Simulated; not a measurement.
# Te3, PBE: a self-consistent calculation at fixed positions

Program: an electronic-structure code (development build), plane waves with its own PAW datasets. The cell matches entry 2020222 of the Crystallography Open Database, at 1.014 times its volume per atom.

## Input

Lengths are in Å, energies in eV and positions fractional. Keys for the starting density, mixing and convergence are left out.

```yaml
crystal:
  lattice:
    - [4.47692201, 0.0, 0.0]
    - [-2.23846101, 3.877129, 0.0]
    - [0.0, 0.0, 5.94880055]
  atoms:
    - { symbol: Te, position: [0.7364, 0.0, 0.3333] }
    - { symbol: Te, position: [0.0, 0.7364, 0.66663] }
    - { symbol: Te, position: [0.2636, 0.2636, 0.99997] }
kpoints:
  mp_grid: { grid: [5, 5, 3], shift: [0.0, 0.0, 0.0] }
magnetization:
  spin_polarized: false
scf:
  occupations: { method: fermi_dirac }
hamiltonian:
  pseudopotentials: { kind: paw }
  xc: pbe
basis:
  ecutwfc: 420
```

## Result

- Free energy: -20939.8545 eV per cell, -6979.9515 eV per atom (its zero depends on the PAW datasets)
- Energy extrapolated to zero smearing: -20939.8532 eV per cell
- Valence electrons: 48
- k-points at the start of the run: 12
- Spin: not polarised

Electrons near each atom are the smooth valence density's integral over a sphere (radii in Å: Te 1.40). The spheres may overlap, only waves up to 11 Å⁻¹ are summed, and the values aren't ionic charges.

| Atom | Electrons |
|---|---|
| Te 1 | 14.00 |
| Te 2 | 14.00 |
| Te 3 | 14.00 |

Long-wave Fourier components of the smooth valence density, as its integral over the cell times exp(-iG·r), in electrons:

| h k l | d, Å | Re | Im |
|---|---|---|---|
| 0 1 0 | 3.877 | 9.30 | 0.00 |
| 1 0 0 | 3.877 | 9.30 | 0.00 |
| 1 -1 0 | 3.877 | 9.30 | 0.00 |
| 0 1 1 | 3.248 | -14.0 | -24.3 |
| 0 1 -1 | 3.248 | 3.18 | -5.50 |
| 1 0 1 | 3.248 | 3.18 | -5.50 |
| 1 0 -1 | 3.248 | -14.0 | -24.3 |
| 1 -1 1 | 3.248 | 28.0 | 0.01 |
| 1 -1 -1 | 3.248 | -6.35 | 0.00 |
| 0 1 2 | 2.360 | 2.42 | -4.19 |
| 0 1 -2 | 2.360 | -10.4 | -17.9 |
| 1 0 2 | 2.360 | -10.3 | -17.9 |
| 1 0 -2 | 2.360 | 2.42 | -4.20 |
| 1 -1 2 | 2.360 | -4.84 | 0.00 |

This state isn't known to be the ground state.
